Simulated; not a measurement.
# P2Ag2K4, PBE: a self-consistent calculation at fixed positions

Program: an electronic-structure code (development build), plane waves with its own PAW datasets. The cell matches entry 8103396 of the Crystallography Open Database, at 1.013 times its volume per atom.

## Input

Lengths are in Å, energies in eV and positions fractional. Keys for the starting density, mixing and convergence are left out.

```yaml
crystal:
  lattice:
    - [4.927472, 3.863443, 0.0]
    - [4.927472, -3.863443, 0.0]
    - [0.0, 0.0, -5.989492]
  atoms:
    - { symbol: P, position: [0.24794, 0.75206, 0.75] }
    - { symbol: P, position: [0.75206, 0.24794, 0.25] }
    - { symbol: Ag, position: [0.5, 0.5, 0.0] }
    - { symbol: Ag, position: [0.5, 0.5, 0.5] }
    - { symbol: K, position: [0.69043, 0.96835, 0.75] }
    - { symbol: K, position: [0.30957, 0.03165, 0.25] }
    - { symbol: K, position: [0.96835, 0.69043, 0.25] }
    - { symbol: K, position: [0.03165, 0.30957, 0.75] }
kpoints:
  mp_grid: { grid: [3, 3, 3], shift: [0.5, 0.5, 0.5] }
magnetization:
  spin_polarized: false
scf:
  occupations: { method: fermi_dirac }
  lower_state_search: "off"
hamiltonian:
  pseudopotentials: { kind: paw }
  xc: pbe
basis:
  ecutwfc: 420
```

## Result

- Free energy: -22846.5547 eV per cell, -2855.8193 eV per atom (its zero depends on the PAW datasets)
- Energy extrapolated to zero smearing: -22846.5547 eV per cell
- Valence electrons: 84
- k-points at the start of the run: 8
- Spin: not polarised

Electrons near each atom are the smooth valence density's integral over a sphere (radii in Å: P 1.39, Ag 1.40, K 1.40). The spheres may overlap, only waves up to 11 Å⁻¹ are summed, and the values aren't ionic charges.

| Atom | Electrons |
|---|---|
| P 1 | 4.44 |
| P 2 | 4.44 |
| Ag 3 | 18.13 |
| Ag 4 | 18.13 |
| K 5 | 7.85 |
| K 6 | 7.85 |
| K 7 | 7.85 |
| K 8 | 7.85 |

Long-wave Fourier components of the smooth valence density, as its integral over the cell times exp(-iG·r), in electrons:

| h k l | d, Å | Re | Im |
|---|---|---|---|
| 0 1 0 | 6.081 | -24.8 | 0.00 |
| 1 0 0 | 6.081 | -24.8 | 0.00 |
| 1 1 0 | 4.928 | 24.7 | 0.00 |
| 0 1 1 | 4.267 | 3.00 | 0.00 |
| 0 1 -1 | 4.267 | -3.00 | 0.00 |
| 1 0 1 | 4.267 | -3.00 | 0.00 |
| 1 0 -1 | 4.267 | 3.00 | 0.00 |
| 1 -1 0 | 3.863 | 19.2 | 0.00 |
| 1 -1 1 | 3.247 | -21.0 | 0.00 |
| 1 -1 -1 | 3.247 | 21.0 | 0.00 |
| 0 2 0 | 3.040 | 23.8 | 0.00 |
| 2 0 0 | 3.040 | 23.8 | 0.00 |
| 1 2 0 | 3.023 | -38.2 | 0.00 |
| 2 1 0 | 3.023 | -38.2 | 0.00 |

This state isn't known to be the ground state.
